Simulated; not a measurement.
# TlAlF4, a composed functional: a self-consistent calculation at fixed positions

Program: an electronic-structure code (development build), plane waves with its own PAW datasets. The cell is a slab in vacuum. It was generated, and needn't be a real material.

## Input

Lengths are in Å, energies in eV and positions fractional. Keys for the starting density, mixing and convergence are left out.

```yaml
crystal:
  lattice:
    - [6.420434, 0.0, 0.0]
    - [-0.006484, 3.646104, 0.0]
    - [0.0, 0.0, 18.95172753]
  atoms:
    - { symbol: Tl, position: [0.498588, 0.474526, 0.54663171] }
    - { symbol: Al, position: [0.00054, 0.010313, 0.45060692] }
    - { symbol: F, position: [0.981596, 0.523061, 0.45682824] }
    - { symbol: F, position: [0.999838, 0.017518, 0.55149208] }
    - { symbol: F, position: [0.267214, 0.994518, 0.44850793] }
    - { symbol: F, position: [0.722476, 0.009593, 0.45025828] }
kpoints:
  mp_grid: { grid: [3, 5, 1], shift: [0.5, 0.0, 0.0] }
magnetization:
  spin_polarized: false
scf:
  occupations: { method: fermi_dirac, width: 0.0313 }
  lower_state_search: "off"
hamiltonian:
  pseudopotentials: { kind: paw }
  xc: { exchange: { pbe: 0.35, rpbe: 0.65 }, correlation: pbe }
efield:
  axis: 3
  dipole_correction: true
basis:
  ecutwfc: 420
```

## Result

- Free energy: -15237.0015 eV per cell, -2539.5002 eV per atom (its zero depends on the PAW datasets)
- Energy extrapolated to zero smearing: -15237.0015 eV per cell
- Valence electrons: 44
- k-points at the start of the run: 8
- Spin: not polarised

Electrons near each atom are the smooth valence density's integral over a sphere (radii in Å: Tl 1.40, Al 1.40, F 0.96). The spheres may overlap, only waves up to 11 Å⁻¹ are summed, and the values aren't ionic charges.

| Atom | Electrons |
|---|---|
| Tl 1 | 11.04 |
| Al 2 | 4.12 |
| F 3 | 6.80 |
| F 4 | 6.70 |
| F 5 | 6.75 |
| F 6 | 6.73 |

Long-wave Fourier components of the smooth valence density, as its integral over the cell times exp(-iG·r), in electrons:

| h k l | d, Å | Re | Im |
|---|---|---|---|
| 0 0 1 | 18.952 | -41.5 | -1.19 |
| 0 0 2 | 9.476 | 34.5 | 2.32 |
| 1 0 0 | 6.420 | 2.53 | 0.64 |
| 0 0 3 | 6.317 | -24.3 | -3.30 |
| 1 0 1 | 6.081 | -2.30 | -3.05 |
| 1 0 -1 | 6.081 | -2.61 | 1.78 |
| 1 0 2 | 5.315 | 1.91 | 5.05 |
| 1 0 -2 | 5.315 | 2.51 | -3.81 |
| 0 0 4 | 4.738 | 12.7 | 4.04 |
| 1 0 3 | 4.503 | -1.33 | -6.37 |
| 1 0 -3 | 4.503 | -2.21 | 5.18 |
| 1 0 4 | 3.812 | 0.58 | 6.90 |
| 1 0 -4 | 3.812 | 1.71 | -5.82 |
| 0 0 5 | 3.790 | -1.57 | -4.42 |

This state isn't known to be the ground state.
